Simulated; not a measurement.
# Mn2N2, r2SCANh: a self-consistent calculation at fixed positions

Program: an electronic-structure code (development build), plane waves with its own PAW datasets. The cell is a known structure type with other elements put in, at an estimated volume. It was generated, and needn't be a real material.

## Input

Lengths are in Å, energies in eV and positions fractional. Keys for the starting density, mixing and convergence are left out.

```yaml
crystal:
  lattice:
    - [1.506637, 2.609572, 0.0]
    - [-1.506637, 2.609572, 0.0]
    - [0.0, 0.0, 4.901531]
  atoms:
    - { symbol: Mn, position: [0.66667, 0.66666, 0.0], spin: 4.5 }
    - { symbol: Mn, position: [0.33334, 0.33333, 0.5], spin: 4.5 }
    - { symbol: "N", position: [0.66667, 0.66666, 0.375] }
    - { symbol: "N", position: [0.33334, 0.33333, 0.875] }
kpoints:
  mp_grid: { grid: [7, 7, 4], shift: [0, 0, 0] }
magnetization:
  spin_polarized: true
scf:
  occupations: { method: fermi_dirac }
hamiltonian:
  pseudopotentials: { kind: paw }
  xc: r2scanh
basis:
  ecutwfc: 500
```

## Result

- Free energy: -8576.3444 eV per cell, -2144.0861 eV per atom (its zero depends on the PAW datasets)
- Energy extrapolated to zero smearing: -8576.3189 eV per cell
- Valence electrons: 40
- k-points at the start of the run: 24
- Spin: collinear
- Total spin moment of the cell: about 0.0 μB

Electrons near each atom are the smooth valence density's integral over a sphere (radii in Å: Mn 1.40, N 1.02). The spheres may overlap, only waves up to 11 Å⁻¹ are summed, and the values aren't ionic charges. The spin moments are the program's own, from other spheres that don't overlap.

| Atom | Electrons | Spin moment, μB |
|---|---|---|
| Mn 1 | 15.87 | -2.79 |
| Mn 2 | 15.87 | 2.79 |
| N 3 | 5.28 | -0.11 |
| N 4 | 5.28 | 0.11 |

Long-wave Fourier components of the smooth valence density, as the integral over the cell of the density times exp(-iG·r), in electrons:

| h k l | d, Å | Re | Im |
|---|---|---|---|
| 0 1 0 | 2.610 | -12.5 | 0.00 |
| 1 0 0 | 2.610 | -12.5 | 0.00 |
| 1 1 0 | 2.610 | -12.5 | 0.00 |
| 0 0 2 | 2.451 | 18.0 | 5.73 |
| 0 1 1 | 2.304 | 3.25 | 11.6 |
| 0 1 -1 | 2.304 | -3.25 | 11.6 |
| 1 0 1 | 2.304 | 3.25 | 11.6 |
| 1 0 -1 | 2.304 | -3.25 | 11.6 |
| 1 1 1 | 2.304 | -3.25 | -11.6 |
| 1 1 -1 | 2.304 | 3.25 | -11.6 |
| 0 1 2 | 1.786 | -6.65 | -1.65 |
| 0 1 -2 | 1.786 | -6.65 | 1.65 |
| 1 0 2 | 1.786 | -6.65 | -1.65 |
| 1 0 -2 | 1.786 | -6.65 | 1.65 |

This state isn't known to be the ground state.
